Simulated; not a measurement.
# F2S2Ce2, a composed functional: a self-consistent calculation at fixed positions

Program: an electronic-structure code (development build), plane waves with its own PAW datasets. The cell is strained, with displaced atoms. It was generated, and needn't be a real material.

## Input

Lengths are in Å, energies in eV and positions fractional. Keys for the starting density, mixing and convergence are left out.

```yaml
crystal:
  lattice:
    - [4.047289, 0.047837, 0.052605]
    - [0.047837, 4.052413, 0.030872]
    - [0.091555, 0.053732, 7.108151]
  atoms:
    - { symbol: F, position: [0.753919, 0.249171, 0.993926] }
    - { symbol: F, position: [0.248971, 0.758674, 0.001733] }
    - { symbol: S, position: [0.250583, 0.255341, 0.653985] }
    - { symbol: S, position: [0.753829, 0.746934, 0.351028] }
    - { symbol: Ce, position: [0.24036, 0.244812, 0.230179] }
    - { symbol: Ce, position: [0.758426, 0.736526, 0.763633] }
kpoints:
  mp_grid: { grid: [5, 5, 3], shift: [0.0, 0.0, 0.5] }
magnetization:
  spin_polarized: false
scf:
  occupations: { method: fermi_dirac }
  lower_state_search: "off"
hamiltonian:
  pseudopotentials: { kind: paw }
  xc:
    exchange: { pbe: { weight: 1.0, kappa: 0.629, mu: 0.2604 } }
    correlation: { pbe: { weight: 1.0, beta: 0.0567 } }
basis:
  ecutwfc: 420
```

## Result

- Free energy: -16682.1106 eV per cell, -2780.3518 eV per atom (its zero depends on the PAW datasets)
- Energy extrapolated to zero smearing: -16681.8092 eV per cell
- Valence electrons: 50
- k-points at the start of the run: 38
- Spin: not polarised

Electrons near each atom are the smooth valence density's integral over a sphere (radii in Å: F 0.96, S 1.32, Ce 1.40). The spheres may overlap, only waves up to 11 Å⁻¹ are summed, and the values aren't ionic charges.

| Atom | Electrons |
|---|---|
| F 1 | 6.70 |
| F 2 | 6.70 |
| S 3 | 5.38 |
| S 4 | 5.37 |
| Ce 5 | 9.19 |
| Ce 6 | 9.20 |

Long-wave Fourier components of the smooth valence density, as the integral over the cell of the density times exp(-iG·r), in electrons:

| h k l | d, Å | Re | Im |
|---|---|---|---|
| 0 0 1 | 7.106 | 9.31 | 0.33 |
| 0 1 0 | 4.051 | -0.19 | -0.03 |
| 1 0 0 | 4.045 | 1.06 | 0.00 |
| 1 0 1 | 3.555 | -6.04 | -0.44 |
| 0 0 2 | 3.553 | -1.93 | -0.05 |
| 0 1 1 | 3.542 | -5.19 | -1.05 |
| 0 1 -1 | 3.497 | 5.98 | 0.41 |
| 1 0 -1 | 3.478 | 6.28 | -0.20 |
| 1 1 0 | 2.897 | -2.92 | -0.80 |
| 1 -1 0 | 2.830 | 2.43 | -0.65 |
| 1 1 1 | 2.710 | 11.8 | -0.40 |
| 1 0 2 | 2.704 | -6.48 | 0.10 |
| 0 1 2 | 2.691 | -4.57 | 0.04 |
| 1 1 -1 | 2.656 | 12.2 | -0.53 |

This state isn't known to be the ground state. Spin polarisation was switched off, and a magnetic state may lie much lower.
